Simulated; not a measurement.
# S4N4C4Ca2, PBE: a self-consistent calculation at fixed positions

Program: an electronic-structure code (development build), plane waves with its own PAW datasets. The cell matches entry 7222702 of the Crystallography Open Database, at 1.037 times its volume per atom.

## Input

Lengths are in Å, energies in eV and positions fractional. Keys for the starting density, mixing and convergence are left out.

```yaml
crystal:
  lattice:
    - [4.867545, 3.251441, 0.0]
    - [4.867545, -3.251441, 0.0]
    - [0.114033, 0.0, -7.967539]
  atoms:
    - { symbol: S, position: [0.7378, 0.8571, 0.32446] }
    - { symbol: S, position: [0.1429, 0.2622, 0.17554] }
    - { symbol: S, position: [0.2622, 0.1429, 0.67554] }
    - { symbol: S, position: [0.8571, 0.7378, 0.82446] }
    - { symbol: "N", position: [0.7714, 0.3418, 0.5504] }
    - { symbol: "N", position: [0.6582, 0.2286, 0.9496] }
    - { symbol: "N", position: [0.2286, 0.6582, 0.4496] }
    - { symbol: "N", position: [0.3418, 0.7714, 0.0504] }
    - { symbol: C, position: [0.9764, 0.256, 0.6015] }
    - { symbol: C, position: [0.744, 0.0236, 0.8985] }
    - { symbol: C, position: [0.0236, 0.744, 0.3985] }
    - { symbol: C, position: [0.256, 0.9764, 0.1015] }
    - { symbol: Ca, position: [0.59235, 0.40765, 0.25] }
    - { symbol: Ca, position: [0.40765, 0.59235, 0.75] }
kpoints:
  mp_grid: { grid: [4, 4, 3], shift: [0.0, 0.0, 0.0] }
magnetization:
  spin_polarized: false
scf:
  occupations: { method: fermi_dirac }
  lower_state_search: "off"
hamiltonian:
  pseudopotentials: { kind: paw }
  xc: pbe
basis:
  ecutwfc: 420
```

## Result

- Free energy: -9787.2256 eV per cell, -699.0875 eV per atom (its zero depends on the PAW datasets)
- Energy extrapolated to zero smearing: -9787.2256 eV per cell
- Valence electrons: 80
- k-points at the start of the run: 17
- Spin: not polarised

Electrons near each atom are the smooth valence density's integral over a sphere (radii in Å: S 1.32, N 1.02, C 1.06, Ca 1.40). The spheres may overlap, only waves up to 11 Å⁻¹ are summed, and the values aren't ionic charges.

| Atom | Electrons |
|---|---|
| S 1 | 5.62 |
| S 2 | 5.62 |
| S 3 | 5.62 |
| S 4 | 5.62 |
| N 5 | 5.31 |
| N 6 | 5.31 |
| N 7 | 5.31 |
| N 8 | 5.31 |
| C 9 | 4.76 |
| C 10 | 4.76 |
| C 11 | 4.76 |
| C 12 | 4.76 |
| Ca 13 | 8.31 |
| Ca 14 | 8.31 |

Long-wave Fourier components of the smooth valence density, as its integral over the cell times exp(-iG·r), in electrons:

| h k l | d, Å | Re | Im |
|---|---|---|---|
| 0 1 0 | 5.407 | -5.54 | 0.00 |
| 1 0 0 | 5.407 | -5.54 | 0.00 |
| 1 1 0 | 4.867 | 15.1 | 0.00 |
| 0 1 1 | 4.491 | 7.08 | 0.00 |
| 1 0 1 | 4.491 | -7.08 | 0.00 |
| 0 1 -1 | 4.458 | 8.32 | 0.00 |
| 1 0 -1 | 4.458 | -8.32 | 0.00 |
| 0 0 2 | 3.984 | -5.88 | 0.00 |
| 1 -1 0 | 3.251 | -1.18 | 0.00 |
| 0 1 2 | 3.220 | -4.76 | 0.00 |
| 1 0 2 | 3.220 | -4.76 | 0.00 |
| 0 1 -2 | 3.195 | 18.1 | 0.00 |
| 1 0 -2 | 3.195 | 18.1 | 0.00 |
| 1 1 2 | 3.105 | -16.2 | 0.00 |

This state isn't known to be the ground state.
